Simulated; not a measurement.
# Zn2Pd2, HSE06: a self-consistent calculation at fixed positions

Program: an electronic-structure code (development build), plane waves with its own PAW datasets. The cell is strained, with displaced atoms. It was generated, and needn't be a real material.

## Input

Lengths are in Å, energies in eV and positions fractional. Keys for the starting density, mixing and convergence are left out.

```yaml
crystal:
  lattice:
    - [4.136821, 0.009132, -0.001984]
    - [0.009132, 4.064937, 0.00888]
    - [-0.001619, 0.007247, 3.376514]
  atoms:
    - { symbol: Zn, position: [0.991063, 0.509555, 0.508771] }
    - { symbol: Zn, position: [0.527227, 0.995521, 0.492273] }
    - { symbol: Pd, position: [8.8e-05, 0.987319, 0.003857], spin: 1.0 }
    - { symbol: Pd, position: [0.477646, 0.513696, 0.005776], spin: 1.0 }
kpoints:
  mp_grid: { grid: [3, 3, 3], shift: [0, 0, 0] }
magnetization:
  spin_polarized: true
scf:
  occupations: { method: fermi_dirac, width: 0.0674 }
hamiltonian:
  pseudopotentials: { kind: paw }
  xc: hse06
basis:
  ecutwfc: 420
```

## Result

The hybrid ran on the mesh above. Its free energy and density were then corrected to a 4×5×5 mesh, by adding the change that a PBE run showed between the two meshes.

- Free energy: -20591.0667 eV per cell, -5147.7667 eV per atom (its zero depends on the PAW datasets)
- Valence electrons: 60
- k-points at the start of the run: 14
- Spin: collinear, with every site's spin moment under 0.01 μB

Electrons near each atom are the smooth valence density's integral over a sphere (radii in Å: Zn 1.40, Pd 1.40). The spheres may overlap, only waves up to 11 Å⁻¹ are summed, and the values aren't ionic charges.

| Atom | Electrons |
|---|---|
| Zn 1 | 11.41 |
| Zn 2 | 11.41 |
| Pd 3 | 17.49 |
| Pd 4 | 17.49 |

Long-wave Fourier components of the smooth valence density, as its integral over the cell times exp(-iG·r), in electrons:

| h k l | d, Å | Re | Im |
|---|---|---|---|
| 1 0 0 | 4.137 | 0.27 | 0.22 |
| 0 1 0 | 4.065 | 0.02 | 3.20 |
| 0 0 1 | 3.377 | 7.57 | -0.72 |
| 1 1 0 | 2.906 | 6.19 | 2.75 |
| 1 -1 0 | 2.893 | 6.01 | 2.33 |
| 1 0 -1 | 2.617 | 0.02 | -4.13 |
| 1 0 1 | 2.615 | -0.01 | -2.27 |
| 0 1 1 | 2.603 | 0.03 | 0.34 |
| 0 1 -1 | 2.592 | -0.04 | 1.69 |
| 1 1 1 | 2.205 | 30.7 | -0.44 |
| 1 -1 -1 | 2.201 | 30.1 | 1.21 |
| 1 1 -1 | 2.200 | 30.5 | 0.68 |
| 1 -1 1 | 2.193 | 30.3 | 0.10 |
| 2 0 0 | 2.068 | 28.0 | 0.68 |

This state isn't known to be the ground state.
